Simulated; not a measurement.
# P8Ti4, a composed functional: a self-consistent calculation at fixed positions

Program: an electronic-structure code (development build), plane waves with its own PAW datasets. The cell is a known structure type with other elements put in, at an estimated volume. It was generated, and needn't be a real material.

## Input

Lengths are in Å, energies in eV and positions fractional. Keys for the starting density, mixing and convergence are left out.

```yaml
crystal:
  lattice:
    - [2.585847, 4.478815, 0.0]
    - [-2.585847, 4.478815, 0.0]
    - [0.0, 0.0, 8.492522]
  atoms:
    - { symbol: P, position: [0.827, 0.827, 0.25] }
    - { symbol: P, position: [0.173, 0.654, 0.75] }
    - { symbol: P, position: [0.346, 0.827, 0.25] }
    - { symbol: P, position: [0.173, 0.173, 0.75] }
    - { symbol: P, position: [0.827, 0.346, 0.25] }
    - { symbol: P, position: [0.654, 0.173, 0.75] }
    - { symbol: P, position: [0.0, 0.0, 0.0] }
    - { symbol: P, position: [0.0, 0.0, 0.5] }
    - { symbol: Ti, position: [0.3333, 0.3334, 0.435] }
    - { symbol: Ti, position: [0.6666, 0.6667, 0.935] }
    - { symbol: Ti, position: [0.3333, 0.3334, 0.065] }
    - { symbol: Ti, position: [0.6667, 0.6667, 0.565] }
kpoints:
  mp_grid: { grid: [4, 4, 2], shift: [0.0, 0.0, 0.0] }
magnetization:
  spin_polarized: false
scf:
  occupations: { method: cold, width: 0.0675 }
  lower_state_search: "off"
hamiltonian:
  pseudopotentials: { kind: paw }
  xc: { exchange: r2scan, correlation: pbe }
basis:
  ecutwfc: 500
```

## Result

- Free energy: -16085.6403 eV per cell, -1340.4700 eV per atom (its zero depends on the PAW datasets)
- Energy extrapolated to zero smearing: -16085.6381 eV per cell
- Valence electrons: 88
- k-points at the start of the run: 14
- Spin: not polarised

Electrons near each atom are the smooth valence density's integral over a sphere (radii in Å: P 1.39, Ti 1.40). The spheres may overlap, only waves up to 11 Å⁻¹ are summed, and the values aren't ionic charges.

| Atom | Electrons |
|---|---|
| P 1 | 4.55 |
| P 2 | 4.55 |
| P 3 | 4.55 |
| P 4 | 4.55 |
| P 5 | 4.55 |
| P 6 | 4.55 |
| P 7 | 4.50 |
| P 8 | 4.50 |
| Ti 9 | 10.56 |
| Ti 10 | 10.56 |
| Ti 11 | 10.56 |
| Ti 12 | 10.56 |

Long-wave Fourier components of the smooth valence density, as its integral over the cell times exp(-iG·r), in electrons:

| h k l | d, Å | Re | Im |
|---|---|---|---|
| 0 1 0 | 4.479 | -10.0 | 0.01 |
| 1 0 0 | 4.479 | -10.0 | 0.00 |
| 1 1 0 | 4.479 | -10.0 | 0.00 |
| 0 0 2 | 4.246 | 13.0 | 0.00 |
| 0 1 1 | 3.962 | -6.78 | 0.00 |
| 0 1 -1 | 3.962 | 6.78 | 0.00 |
| 1 0 1 | 3.962 | -6.79 | 0.00 |
| 1 0 -1 | 3.962 | 6.78 | 0.00 |
| 1 1 1 | 3.962 | 6.79 | 0.00 |
| 1 1 -1 | 3.962 | -6.78 | 0.00 |
| 0 1 2 | 3.082 | -7.75 | 0.00 |
| 0 1 -2 | 3.082 | -7.75 | 0.00 |
| 1 0 2 | 3.082 | -7.74 | 0.00 |
| 1 0 -2 | 3.082 | -7.75 | 0.00 |

This state isn't known to be the ground state.
